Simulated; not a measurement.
# Sb2Cd2Br2S4, RPBE: a self-consistent calculation at fixed positions

Program: an electronic-structure code (development build), plane waves with its own PAW datasets. The cell matches entry 4001492 of the Crystallography Open Database, at 1.033 times its volume per atom.

## Input

Lengths are in Å, energies in eV and positions fractional. Keys for the starting density, mixing and convergence are left out.

```yaml
crystal:
  lattice:
    - [0.0, 3.974223, 0.0]
    - [6.54013, -1.987112, 0.0]
    - [0.189208, 0.0, -9.765398]
  atoms:
    - { symbol: Sb, position: [0.28673, 0.57346, 0.31185] }
    - { symbol: Sb, position: [0.71327, 0.42654, 0.68815] }
    - { symbol: Cd, position: [0.0, 0.0, 0.0] }
    - { symbol: Cd, position: [0.0, 0.0, 0.5] }
    - { symbol: Br, position: [0.36487, 0.72974, 0.92411] }
    - { symbol: Br, position: [0.63513, 0.27026, 0.07589] }
    - { symbol: S, position: [0.35424, 0.70848, 0.54971] }
    - { symbol: S, position: [0.64576, 0.29152, 0.45029] }
    - { symbol: S, position: [0.91539, 0.83078, 0.25877] }
    - { symbol: S, position: [0.08461, 0.16922, 0.74123] }
kpoints:
  mp_grid: { grid: [5, 3, 2], shift: [0.5, 0.5, 0.0] }
magnetization:
  spin_polarized: false
scf:
  occupations: { method: fermi_dirac }
  lower_state_search: "off"
hamiltonian:
  pseudopotentials: { kind: paw }
  xc: rpbe
basis:
  ecutwfc: 420
```

## Result

- Free energy: -38717.8561 eV per cell, -3871.7856 eV per atom (its zero depends on the PAW datasets)
- Energy extrapolated to zero smearing: -38717.8560 eV per cell
- Valence electrons: 108
- k-points at the start of the run: 16
- Spin: not polarised

Electrons near each atom are the smooth valence density's integral over a sphere (radii in Å: Sb 1.40, Cd 1.40, Br 1.40, S 1.32). The spheres may overlap, only waves up to 11 Å⁻¹ are summed, and the values aren't ionic charges.

| Atom | Electrons |
|---|---|
| Sb 1 | 12.87 |
| Sb 2 | 12.87 |
| Cd 3 | 18.58 |
| Cd 4 | 18.62 |
| Br 5 | 6.09 |
| Br 6 | 6.09 |
| S 7 | 5.30 |
| S 8 | 5.30 |
| S 9 | 5.30 |
| S 10 | 5.30 |

Long-wave Fourier components of the smooth valence density, as its integral over the cell times exp(-iG·r), in electrons:

| h k l | d, Å | Re | Im |
|---|---|---|---|
| 0 0 1 | 9.765 | -10.3 | 0.00 |
| 0 1 0 | 6.539 | 13.7 | 0.00 |
| 0 1 1 | 5.483 | 19.7 | 0.00 |
| 0 1 -1 | 5.385 | -1.40 | 0.00 |
| 0 0 2 | 4.883 | 21.2 | 0.00 |
| 0 1 2 | 3.949 | 28.8 | 0.00 |
| 0 1 -2 | 3.877 | 48.3 | 0.00 |
| 1 0 0 | 3.803 | 22.3 | 0.00 |
| 1 -1 0 | 3.803 | 22.3 | 0.00 |
| 1 0 1 | 3.550 | -9.42 | 0.00 |
| 1 -1 -1 | 3.550 | -9.42 | 0.00 |
| 1 -1 1 | 3.537 | 11.1 | 0.00 |
| 1 0 -1 | 3.537 | 11.1 | 0.00 |
| 0 2 0 | 3.269 | 24.8 | 0.00 |

This state isn't known to be the ground state.
